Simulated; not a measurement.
# Zn16O15C, PBE: a self-consistent calculation at fixed positions

Program: an electronic-structure code (development build), plane waves with its own PAW datasets. The cell is a crystal's, with a point defect. It was generated, and needn't be a real material.

## Input

Lengths are in Å, energies in eV and positions fractional. Keys for the starting density, mixing and convergence are left out.

```yaml
crystal:
  lattice:
    - [6.4815535, 0.0, 0.0]
    - [-3.24077675, 5.61318999, 0.0]
    - [0.0, 0.0, 10.46770891]
  atoms:
    - { symbol: Zn, position: [0.166666667, 0.833333333, 0.0] }
    - { symbol: Zn, position: [0.166666667, 0.833333333, 0.5] }
    - { symbol: Zn, position: [0.166666667, 0.333333333, 0.0] }
    - { symbol: Zn, position: [0.166666667, 0.333333333, 0.5] }
    - { symbol: Zn, position: [0.666666667, 0.833333333, 0.0] }
    - { symbol: Zn, position: [0.666666667, 0.833333333, 0.5] }
    - { symbol: Zn, position: [0.666666667, 0.333333333, 0.0] }
    - { symbol: Zn, position: [0.666666667, 0.333333333, 0.5] }
    - { symbol: Zn, position: [0.333333333, 0.666666667, 0.25] }
    - { symbol: Zn, position: [0.333333333, 0.666666667, 0.75] }
    - { symbol: Zn, position: [0.333333333, 0.166666667, 0.25] }
    - { symbol: Zn, position: [0.333333333, 0.166666667, 0.75] }
    - { symbol: Zn, position: [0.833333333, 0.666666667, 0.25] }
    - { symbol: Zn, position: [0.833333333, 0.666666667, 0.75] }
    - { symbol: Zn, position: [0.833333333, 0.166666667, 0.25] }
    - { symbol: Zn, position: [0.833333333, 0.166666667, 0.75] }
    - { symbol: O, position: [0.166666667, 0.833333333, 0.1895] }
    - { symbol: O, position: [0.166666667, 0.833333333, 0.6895] }
    - { symbol: O, position: [0.166666667, 0.333333333, 0.1895] }
    - { symbol: O, position: [0.166666667, 0.333333333, 0.6895] }
    - { symbol: O, position: [0.666666667, 0.833333333, 0.1895] }
    - { symbol: O, position: [0.666666667, 0.833333333, 0.6895] }
    - { symbol: O, position: [0.666666667, 0.333333333, 0.1895] }
    - { symbol: O, position: [0.666666667, 0.333333333, 0.6895] }
    - { symbol: O, position: [0.333333333, 0.666666667, 0.4395] }
    - { symbol: O, position: [0.333333333, 0.666666667, 0.9395] }
    - { symbol: O, position: [0.333333333, 0.166666667, 0.4395] }
    - { symbol: O, position: [0.333333333, 0.166666667, 0.9395] }
    - { symbol: O, position: [0.833333333, 0.666666667, 0.4395] }
    - { symbol: O, position: [0.833333333, 0.666666667, 0.9395] }
    - { symbol: O, position: [0.833333333, 0.166666667, 0.4395] }
    - { symbol: C, position: [0.833333333, 0.166666667, 0.9395], spin: 1.0 }
kpoints:
  mp_grid: { grid: [3, 3, 2], shift: [0.0, 0.0, 0.0] }
magnetization:
  spin_polarized: true
scf:
  occupations: { method: fermi_dirac, width: 0.0989 }
hamiltonian:
  pseudopotentials: { kind: paw }
  xc: pbe
basis:
  ecutwfc: 420
total_charge: -1
```

## Result

- Free energy: -61859.8250 eV per cell, -1933.1195 eV per atom (its zero depends on the PAW datasets)
- Energy extrapolated to zero smearing: -61859.7602 eV per cell
- Valence electrons: 287
- k-points at the start of the run: 6
- Spin: collinear

Electrons near each atom are the smooth valence density's integral over a sphere (radii in Å: Zn 1.40, O 0.95, C 1.06). The spheres may overlap, only waves up to 11 Å⁻¹ are summed, and the values aren't ionic charges. The spin moments are the program's own, from other spheres that don't overlap.

| Atom | Electrons | Spin moment, μB |
|---|---|---|
| Zn 1 | 11.84 | 0.00 |
| Zn 2 | 11.86 | 0.00 |
| Zn 3 | 11.94 | 0.02 |
| Zn 4 | 11.86 | 0.00 |
| Zn 5 | 11.94 | 0.02 |
| Zn 6 | 11.86 | 0.00 |
| Zn 7 | 11.94 | 0.02 |
| Zn 8 | 11.86 | 0.00 |
| Zn 9 | 11.86 | 0.00 |
| Zn 10 | 11.85 | 0.00 |
| Zn 11 | 11.86 | 0.00 |
| Zn 12 | 11.85 | 0.00 |
| Zn 13 | 11.86 | 0.00 |
| Zn 14 | 11.85 | 0.00 |
| Zn 15 | 11.85 | 0.00 |
| Zn 16 | 11.97 | 0.01 |
| O 17 | 5.73 | 0.00 |
| O 18 | 5.73 | 0.00 |
| O 19 | 5.73 | 0.00 |
| O 20 | 5.73 | 0.00 |
| O 21 | 5.73 | 0.00 |
| O 22 | 5.73 | 0.00 |
| O 23 | 5.73 | 0.00 |
| O 24 | 5.73 | 0.00 |
| O 25 | 5.73 | 0.00 |
| O 26 | 5.73 | 0.03 |
| O 27 | 5.73 | 0.00 |
| O 28 | 5.73 | 0.03 |
| O 29 | 5.73 | 0.00 |
| O 30 | 5.73 | 0.03 |
| O 31 | 5.73 | 0.00 |
| C 32 | 3.76 | 0.17 |

Long-wave Fourier components of the smooth valence density, as its integral over the cell times exp(-iG·r), in electrons:

| h k l | d, Å | Re | Im |
|---|---|---|---|
| 0 0 1 | 10.468 | -1.75 | -0.69 |
| 0 1 0 | 5.613 | -0.94 | 1.62 |
| 1 0 0 | 5.613 | -0.94 | -1.62 |
| 1 -1 0 | 5.613 | 0.94 | -1.62 |
| 0 0 2 | 5.234 | -1.44 | -1.32 |
| 0 1 1 | 4.947 | -1.46 | 1.18 |
| 0 1 -1 | 4.947 | -0.24 | 1.89 |
| 1 0 1 | 4.947 | -0.24 | -1.89 |
| 1 0 -1 | 4.947 | -1.46 | -1.18 |
| 1 -1 1 | 4.947 | 1.46 | -1.18 |
| 1 -1 -1 | 4.947 | 0.24 | -1.89 |
| 0 1 2 | 3.828 | -1.87 | 0.59 |
| 0 1 -2 | 3.828 | 0.49 | 1.94 |
| 1 0 2 | 3.828 | 0.49 | -1.94 |

This state isn't known to be the ground state.
